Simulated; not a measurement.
# Ho2Au2Ge2, PBE: a self-consistent calculation at fixed positions

Program: an electronic-structure code (development build), plane waves with its own PAW datasets. The cell is strained, with displaced atoms. It was generated, and needn't be a real material.

## Input

Lengths are in Å, energies in eV and positions fractional. Keys for the starting density, mixing and convergence are left out.

```yaml
crystal:
  lattice:
    - [4.433536, -0.026464, 0.095533]
    - [-2.239687, 3.893668, -0.021024]
    - [0.156999, 0.050748, 7.414987]
  atoms:
    - { symbol: Ho, position: [0.991973, 0.998075, 0.962927] }
    - { symbol: Ho, position: [0.006513, 0.003214, 0.463444] }
    - { symbol: Au, position: [0.331845, 0.667504, 0.238982] }
    - { symbol: Au, position: [0.660888, 0.325503, 0.750949] }
    - { symbol: Ge, position: [0.321989, 0.648991, 0.677601] }
    - { symbol: Ge, position: [0.671664, 0.334887, 0.1724] }
kpoints:
  mp_grid: { grid: [5, 5, 3], shift: [0.5, 0.0, 0.0] }
magnetization:
  spin_polarized: false
scf:
  occupations: { method: fermi_dirac }
  lower_state_search: "off"
hamiltonian:
  pseudopotentials: { kind: paw }
  xc: pbe
basis:
  ecutwfc: 420
```

## Result

- Free energy: -57527.2357 eV per cell, -9587.8726 eV per atom (its zero depends on the PAW datasets)
- Energy extrapolated to zero smearing: -57526.5354 eV per cell
- Valence electrons: 108
- k-points at the start of the run: 38
- Spin: not polarised

Electrons near each atom are the smooth valence density's integral over a sphere (radii in Å: Ho 1.40, Au 1.40, Ge 1.40). The spheres may overlap, only waves up to 11 Å⁻¹ are summed, and the values aren't ionic charges.

| Atom | Electrons |
|---|---|
| Ho 1 | 18.97 |
| Ho 2 | 18.92 |
| Au 3 | 17.99 |
| Au 4 | 18.00 |
| Ge 5 | 13.01 |
| Ge 6 | 13.02 |

Long-wave Fourier components of the smooth valence density, as its integral over the cell times exp(-iG·r), in electrons:

| h k l | d, Å | Re | Im |
|---|---|---|---|
| 0 0 1 | 7.409 | 1.68 | 0.30 |
| 0 1 0 | 3.880 | 5.91 | -1.04 |
| 1 -1 0 | 3.868 | 6.18 | 0.61 |
| 1 0 0 | 3.827 | 6.96 | -0.38 |
| 0 0 2 | 3.705 | -12.3 | -5.42 |
| 1 -1 1 | 3.472 | 5.20 | -6.26 |
| 1 0 1 | 3.463 | -7.04 | 8.85 |
| 0 1 1 | 3.457 | 7.16 | -7.08 |
| 0 1 -1 | 3.417 | -7.57 | -6.38 |
| 1 -1 -1 | 3.387 | -6.85 | -7.12 |
| 1 0 -1 | 3.341 | 5.18 | 9.13 |
| 1 0 2 | 2.722 | 37.0 | 19.5 |
| 1 -1 2 | 2.717 | 39.8 | 18.9 |
| 0 1 2 | 2.699 | 39.0 | 20.1 |

This state isn't known to be the ground state.
